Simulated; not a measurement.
# K4Ag2Sb2, r2SCAN: a self-consistent calculation at fixed positions

Program: an electronic-structure code (development build), plane waves with its own PAW datasets. The cell matches entry 7209345 of the Crystallography Open Database, at 1.038 times its volume per atom.

## Input

Lengths are in Å, energies in eV and positions fractional. Keys for the starting density, mixing and convergence are left out.

```yaml
crystal:
  lattice:
    - [5.285962, 4.197378, 0.0]
    - [5.285962, -4.197378, 0.0]
    - [0.0, 0.0, -6.359357]
  atoms:
    - { symbol: K, position: [0.6822, 0.9744, 0.76] }
    - { symbol: K, position: [0.3178, 0.0256, 0.26] }
    - { symbol: K, position: [0.9744, 0.6822, 0.24] }
    - { symbol: K, position: [0.0256, 0.3178, 0.74] }
    - { symbol: Ag, position: [0.5023, 0.5023, 0.0] }
    - { symbol: Ag, position: [0.4977, 0.4977, 0.5] }
    - { symbol: Sb, position: [0.237, 0.763, 0.75] }
    - { symbol: Sb, position: [0.763, 0.237, 0.25] }
kpoints:
  mp_grid: { grid: [3, 3, 3], shift: [0.5, 0.5, 0.5] }
magnetization:
  spin_polarized: false
scf:
  occupations: { method: gaussian, width: 0.0412 }
  lower_state_search: "off"
hamiltonian:
  pseudopotentials: { kind: paw }
  xc: r2scan
basis:
  ecutwfc: 500
```

## Result

- Free energy: -34380.0999 eV per cell, -4297.5125 eV per atom (its zero depends on the PAW datasets)
- Energy extrapolated to zero smearing: -34380.0999 eV per cell
- Valence electrons: 104
- k-points at the start of the run: 8
- Spin: not polarised

Electrons near each atom are the smooth valence density's integral over a sphere (radii in Å: K 1.40, Ag 1.40, Sb 1.40). The spheres may overlap, only waves up to 11 Å⁻¹ are summed, and the values aren't ionic charges.

| Atom | Electrons |
|---|---|
| K 1 | 7.83 |
| K 2 | 7.83 |
| K 3 | 7.83 |
| K 4 | 7.83 |
| Ag 5 | 18.04 |
| Ag 6 | 18.04 |
| Sb 7 | 13.16 |
| Sb 8 | 13.16 |

Long-wave Fourier components of the smooth valence density, as the integral over the cell of the density times exp(-iG·r), in electrons:

| h k l | d, Å | Re | Im |
|---|---|---|---|
| 0 1 0 | 6.574 | -23.7 | 0.00 |
| 1 0 0 | 6.574 | -23.7 | 0.00 |
| 1 1 0 | 5.286 | 42.4 | 0.00 |
| 0 1 1 | 4.571 | -13.6 | 1.35 |
| 0 1 -1 | 4.571 | 13.6 | 1.35 |
| 1 0 1 | 4.571 | 13.6 | 1.35 |
| 1 0 -1 | 4.571 | -13.6 | 1.35 |
| 1 -1 0 | 4.197 | 1.38 | 0.00 |
| 1 1 1 | 4.065 | 0.00 | 0.44 |
| 1 1 -1 | 4.065 | 0.00 | 0.44 |
| 1 -1 1 | 3.503 | -18.6 | 0.00 |
| 1 -1 -1 | 3.503 | 18.6 | 0.00 |
| 0 2 0 | 3.287 | 11.3 | 0.00 |
| 2 0 0 | 3.287 | 11.3 | 0.00 |

This state isn't known to be the ground state.
